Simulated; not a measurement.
# OsZnBa2O6, r2SCAN: a self-consistent calculation at fixed positions

Program: an electronic-structure code (development build), plane waves with its own PAW datasets. The cell is a known structure type with other elements put in, at an estimated volume. It was generated, and needn't be a real material.

## Input

Lengths are in Å, energies in eV and positions fractional. Keys for the starting density, mixing and convergence are left out.

```yaml
crystal:
  lattice:
    - [0.0, 4.05374556, 4.05374556]
    - [4.05374556, 0.0, 4.05374556]
    - [4.05374556, 4.05374556, 0.0]
  atoms:
    - { symbol: Os, position: [0.0, 0.0, 0.0], spin: 2.0 }
    - { symbol: Zn, position: [0.5, 0.5, 0.5] }
    - { symbol: Ba, position: [0.25, 0.25, 0.25] }
    - { symbol: Ba, position: [0.75, 0.75, 0.75] }
    - { symbol: O, position: [0.761486564, 0.238513436, 0.238513436] }
    - { symbol: O, position: [0.238513436, 0.761486564, 0.761486564] }
    - { symbol: O, position: [0.238513436, 0.761486564, 0.238513436] }
    - { symbol: O, position: [0.761486564, 0.238513436, 0.761486564] }
    - { symbol: O, position: [0.238513436, 0.238513436, 0.761486564] }
    - { symbol: O, position: [0.761486564, 0.761486564, 0.238513436] }
kpoints:
  mp_grid: { grid: [4, 4, 4], shift: [0.0, 0.0, 0.0] }
magnetization:
  spin_polarized: true
scf:
  occupations: { method: fermi_dirac }
hamiltonian:
  pseudopotentials: { kind: paw }
  xc: r2scan
basis:
  ecutwfc: 500
```

## Result

- Free energy: -30069.6855 eV per cell, -3006.9686 eV per atom (its zero depends on the PAW datasets)
- Energy extrapolated to zero smearing: -30069.6200 eV per cell
- Valence electrons: 84
- k-points at the start of the run: 8
- Spin: collinear
- Total spin moment of the cell: about 2.0 μB

Electrons near each atom are the smooth valence density's integral over a sphere (radii in Å: Os 1.40, Zn 1.40, Ba 1.40, O 0.95). The spheres may overlap, only waves up to 11 Å⁻¹ are summed, and the values aren't ionic charges. The spin moments are the program's own, from other spheres that don't overlap.

| Atom | Electrons | Spin moment, μB |
|---|---|---|
| Os 1 | 15.70 | 0.90 |
| Zn 2 | 11.39 | 0.01 |
| Ba 3 | 7.41 | 0.01 |
| Ba 4 | 7.41 | 0.01 |
| O 5 | 5.74 | 0.08 |
| O 6 | 5.74 | 0.08 |
| O 7 | 5.74 | 0.08 |
| O 8 | 5.74 | 0.08 |
| O 9 | 5.74 | 0.08 |
| O 10 | 5.74 | 0.08 |

Long-wave Fourier components of the smooth valence density, as its integral over the cell times exp(-iG·r), in electrons:

| h k l | d, Å | Re | Im |
|---|---|---|---|
| 0 0 1 | 4.681 | 4.41 | 0.00 |
| 0 1 0 | 4.681 | 4.41 | 0.00 |
| 1 0 0 | 4.681 | 4.41 | 0.00 |
| 1 1 1 | 4.681 | 4.41 | 0.00 |
| 0 1 1 | 4.054 | 20.6 | 0.00 |
| 1 0 1 | 4.054 | 20.6 | 0.00 |
| 1 1 0 | 4.054 | 20.6 | 0.00 |
| 0 1 -1 | 2.866 | 14.2 | 0.00 |
| 1 0 -1 | 2.866 | 14.2 | 0.00 |
| 1 1 2 | 2.866 | 14.2 | 0.00 |
| 1 2 1 | 2.866 | 14.2 | 0.00 |
| 1 -1 0 | 2.866 | 14.2 | 0.00 |
| 2 1 1 | 2.866 | 14.2 | 0.00 |
| 0 1 2 | 2.445 | -1.05 | 0.00 |

This state isn't known to be the ground state.
